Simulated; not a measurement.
# Sr4Zn4As6, PBE: a self-consistent calculation at fixed positions

Program: an electronic-structure code (development build), plane waves with its own PAW datasets. The cell is strained, with displaced atoms. It was generated, and needn't be a real material.

## Input

Lengths are in Å, energies in eV and positions fractional. Keys for the starting density, mixing and convergence are left out.

```yaml
crystal:
  lattice:
    - [-0.040167, 4.373663, -0.053737]
    - [7.985342, -2.262986, -0.217393]
    - [-0.745062, 2.317684, -9.354294]
  atoms:
    - { symbol: Sr, position: [0.275232, 0.870777, 0.336274] }
    - { symbol: Sr, position: [0.742529, 0.132292, 0.667264] }
    - { symbol: Sr, position: [0.39245, 0.735873, 0.946541] }
    - { symbol: Sr, position: [0.606594, 0.252362, 0.044149] }
    - { symbol: Zn, position: [0.045546, 0.764711, 0.682235] }
    - { symbol: Zn, position: [0.956557, 0.243549, 0.318574] }
    - { symbol: Zn, position: [0.427064, 0.478919, 0.651572] }
    - { symbol: Zn, position: [0.589613, 0.524298, 0.348483] }
    - { symbol: As, position: [0.056513, 0.018079, 0.874956] }
    - { symbol: As, position: [0.930172, 0.972656, 0.122038] }
    - { symbol: As, position: [0.145799, 0.50441, 0.200337] }
    - { symbol: As, position: [0.857307, 0.502508, 0.796142] }
    - { symbol: As, position: [0.365423, 0.227615, 0.455681] }
    - { symbol: As, position: [0.612337, 0.766437, 0.544108] }
kpoints:
  mp_grid: { grid: [5, 3, 2], shift: [0.5, 0.5, 0.5] }
magnetization:
  spin_polarized: false
scf:
  occupations: { method: fermi_dirac }
  lower_state_search: "off"
hamiltonian:
  pseudopotentials: { kind: paw }
  xc: pbe
basis:
  ecutwfc: 420
```

## Result

- Free energy: -56600.2703 eV per cell, -4042.8764 eV per atom (its zero depends on the PAW datasets)
- Energy extrapolated to zero smearing: -56600.2666 eV per cell
- Valence electrons: 178
- k-points at the start of the run: 15
- Spin: not polarised

Electrons near each atom are the smooth valence density's integral over a sphere (radii in Å: Sr 1.40, Zn 1.40, As 1.40). The spheres may overlap, only waves up to 11 Å⁻¹ are summed, and the values aren't ionic charges.

| Atom | Electrons |
|---|---|
| Sr 1 | 8.12 |
| Sr 2 | 8.12 |
| Sr 3 | 8.08 |
| Sr 4 | 8.06 |
| Zn 5 | 11.40 |
| Zn 6 | 11.34 |
| Zn 7 | 11.26 |
| Zn 8 | 11.24 |
| As 9 | 14.24 |
| As 10 | 14.20 |
| As 11 | 14.20 |
| As 12 | 14.23 |
| As 13 | 14.24 |
| As 14 | 14.25 |

Long-wave Fourier components of the smooth valence density, as its integral over the cell times exp(-iG·r), in electrons:

| h k l | d, Å | Re | Im |
|---|---|---|---|
| 0 0 1 | 9.343 | -13.4 | 0.89 |
| 0 1 0 | 7.959 | -6.79 | 1.54 |
| 0 1 -1 | 6.203 | 29.8 | 0.14 |
| 0 1 1 | 5.924 | -2.87 | 0.69 |
| 0 0 2 | 4.671 | -14.4 | 0.45 |
| 1 -1 1 | 4.164 | 6.37 | 0.93 |
| 0 1 -2 | 4.113 | 10.6 | -0.92 |
| 1 0 1 | 4.107 | 17.9 | 1.53 |
| 1 -1 0 | 4.097 | 19.4 | 0.74 |
| 1 0 0 | 4.084 | 10.5 | 0.38 |
| 0 2 0 | 3.980 | 9.83 | -0.85 |
| 0 1 2 | 3.949 | 36.0 | -0.32 |
| 0 2 -1 | 3.724 | 24.1 | 0.18 |
| 0 2 1 | 3.601 | 36.4 | 0.51 |

This state isn't known to be the ground state.
